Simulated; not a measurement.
# Mg2Zn2Ag4, a composed functional: a self-consistent calculation at fixed positions

Program: an electronic-structure code (development build), plane waves with its own PAW datasets. The cell is strained, with displaced atoms. It was generated, and needn't be a real material.

## Input

Lengths are in Å, energies in eV and positions fractional. Keys for the starting density, mixing and convergence are left out.

```yaml
crystal:
  lattice:
    - [-6.439479, 3.144179, 3.185831]
    - [3.330777, 0.089745, 3.318162]
    - [3.356994, 3.355159, 0.063529]
  atoms:
    - { symbol: Mg, position: [0.012394, 0.00904, 0.967211] }
    - { symbol: Mg, position: [0.478166, 0.505969, 0.457743] }
    - { symbol: Zn, position: [0.232717, 0.775329, 0.760087] }
    - { symbol: Zn, position: [0.75826, 0.217543, 0.246162] }
    - { symbol: Ag, position: [0.109648, 0.367059, 0.365574] }
    - { symbol: Ag, position: [0.637984, 0.838173, 0.896914] }
    - { symbol: Ag, position: [0.376514, 0.115052, 0.086831] }
    - { symbol: Ag, position: [0.866732, 0.619552, 0.686169] }
kpoints:
  mp_grid: { grid: [3, 5, 5], shift: [0.0, 0.5, 0.0] }
magnetization:
  spin_polarized: false
scf:
  occupations: { method: methfessel_paxton, width: 0.0279 }
  lower_state_search: "off"
hamiltonian:
  pseudopotentials: { kind: paw }
  xc: { exchange: r2scan, correlation: pbesol }
basis:
  ecutwfc: 500
```

## Result

- Free energy: -40967.8289 eV per cell, -5120.9786 eV per atom (its zero depends on the PAW datasets)
- Energy extrapolated to zero smearing: -40967.8289 eV per cell
- Valence electrons: 120
- k-points at the start of the run: 38
- Spin: not polarised

Electrons near each atom are the smooth valence density's integral over a sphere (radii in Å: Mg 1.40, Zn 1.40, Ag 1.40). The spheres may overlap, only waves up to 11 Å⁻¹ are summed, and the values aren't ionic charges.

| Atom | Electrons |
|---|---|
| Mg 1 | 9.04 |
| Mg 2 | 8.96 |
| Zn 3 | 11.21 |
| Zn 4 | 11.26 |
| Ag 5 | 18.21 |
| Ag 6 | 18.08 |
| Ag 7 | 18.16 |
| Ag 8 | 18.19 |

Long-wave Fourier components of the smooth valence density, as its integral over the cell times exp(-iG·r), in electrons:

| h k l | d, Å | Re | Im |
|---|---|---|---|
| 1 0 0 | 7.398 | 3.27 | 1.05 |
| 1 -1 -1 | 4.039 | -11.5 | -10.9 |
| 0 0 1 | 3.982 | 9.90 | 3.37 |
| 0 1 0 | 3.951 | 1.61 | 1.87 |
| 0 1 1 | 3.890 | -6.86 | 4.35 |
| 1 0 -1 | 3.791 | -2.36 | -2.31 |
| 1 -1 0 | 3.751 | 0.20 | 0.41 |
| 2 0 0 | 3.699 | -4.23 | 0.23 |
| 2 -1 -1 | 3.278 | -20.5 | -0.35 |
| 1 0 1 | 3.277 | -20.4 | 6.19 |
| 1 1 0 | 3.268 | -21.1 | -5.21 |
| 1 1 1 | 3.051 | -4.33 | -5.69 |
| 2 0 -1 | 2.980 | 0.35 | 5.70 |
| 2 -1 0 | 2.954 | -8.05 | 3.51 |

This state isn't known to be the ground state.
